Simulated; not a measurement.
# O6H6Y2, PBEsol: a self-consistent calculation at fixed positions

Program: an electronic-structure code (development build), plane waves with its own PAW datasets. The cell is strained, with displaced atoms. It was generated, and needn't be a real material.

## Input

Lengths are in Å, energies in eV and positions fractional. Keys for the starting density, mixing and convergence are left out.

```yaml
crystal:
  lattice:
    - [6.222033, 0.074918, 0.043879]
    - [-3.046136, 5.224638, -0.138769]
    - [0.024837, -0.076361, 3.543674]
  atoms:
    - { symbol: O, position: [0.389045, 0.295739, 0.255401] }
    - { symbol: O, position: [0.082407, 0.394866, 0.748372] }
    - { symbol: O, position: [0.695479, 0.072862, 0.235149] }
    - { symbol: O, position: [0.612549, 0.69431, 0.765005] }
    - { symbol: O, position: [0.930259, 0.609747, 0.246144] }
    - { symbol: O, position: [0.307755, 0.923254, 0.736555] }
    - { symbol: H, position: [0.237876, 0.129909, 0.297032] }
    - { symbol: H, position: [0.120623, 0.272343, 0.727269] }
    - { symbol: H, position: [0.857932, 0.123791, 0.217958] }
    - { symbol: H, position: [0.76492, 0.861432, 0.772368] }
    - { symbol: H, position: [0.900818, 0.741632, 0.268811] }
    - { symbol: H, position: [0.166234, 0.882657, 0.762252] }
    - { symbol: "Y", position: [0.304329, 0.633124, 0.245243] }
    - { symbol: "Y", position: [0.65179, 0.362311, 0.749164] }
kpoints:
  mp_grid: { grid: [4, 4, 5], shift: [0.5, 0.5, 0.0] }
magnetization:
  spin_polarized: false
scf:
  occupations: { method: fermi_dirac }
  lower_state_search: "off"
hamiltonian:
  pseudopotentials: { kind: paw }
  xc: pbesol
basis:
  ecutwfc: 420
```

## Result

- Free energy: -11058.9963 eV per cell, -789.9283 eV per atom (its zero depends on the PAW datasets)
- Energy extrapolated to zero smearing: -11058.9963 eV per cell
- Valence electrons: 64
- k-points at the start of the run: 40
- Spin: not polarised

Electrons near each atom are the smooth valence density's integral over a sphere (radii in Å: O 0.95, H 0.66, Y 1.40). The spheres may overlap, only waves up to 11 Å⁻¹ are summed, and the values aren't ionic charges.

| Atom | Electrons |
|---|---|
| O 1 | 5.87 |
| O 2 | 5.97 |
| O 3 | 5.87 |
| O 4 | 5.87 |
| O 5 | 5.95 |
| O 6 | 6.02 |
| H 7 | 0.98 |
| H 8 | 1.32 |
| H 9 | 1.26 |
| H 10 | 1.00 |
| H 11 | 1.25 |
| H 12 | 1.66 |
| Y 13 | 8.97 |
| Y 14 | 8.98 |

Long-wave Fourier components of the smooth valence density, as its integral over the cell times exp(-iG·r), in electrons:

| h k l | d, Å | Re | Im |
|---|---|---|---|
| 1 0 0 | 5.413 | -8.05 | -1.46 |
| 1 -1 0 | 5.296 | -7.51 | -0.79 |
| 0 1 0 | 5.257 | -11.1 | 0.01 |
| 0 0 1 | 3.541 | 0.48 | 0.05 |
| 2 -1 0 | 3.110 | -2.32 | 3.37 |
| 1 1 0 | 3.086 | -1.51 | 1.97 |
| 1 -2 0 | 3.022 | -0.04 | 1.19 |
| 0 1 -1 | 2.999 | -0.58 | 0.84 |
| 1 -1 1 | 2.992 | 2.44 | 2.45 |
| 1 0 -1 | 2.976 | 1.59 | 2.90 |
| 1 0 1 | 2.950 | -1.97 | -0.28 |
| 1 -1 -1 | 2.897 | -2.27 | -0.33 |
| 0 1 1 | 2.879 | 0.19 | 0.23 |
| 2 0 0 | 2.706 | -6.72 | -1.70 |

This state isn't known to be the ground state.
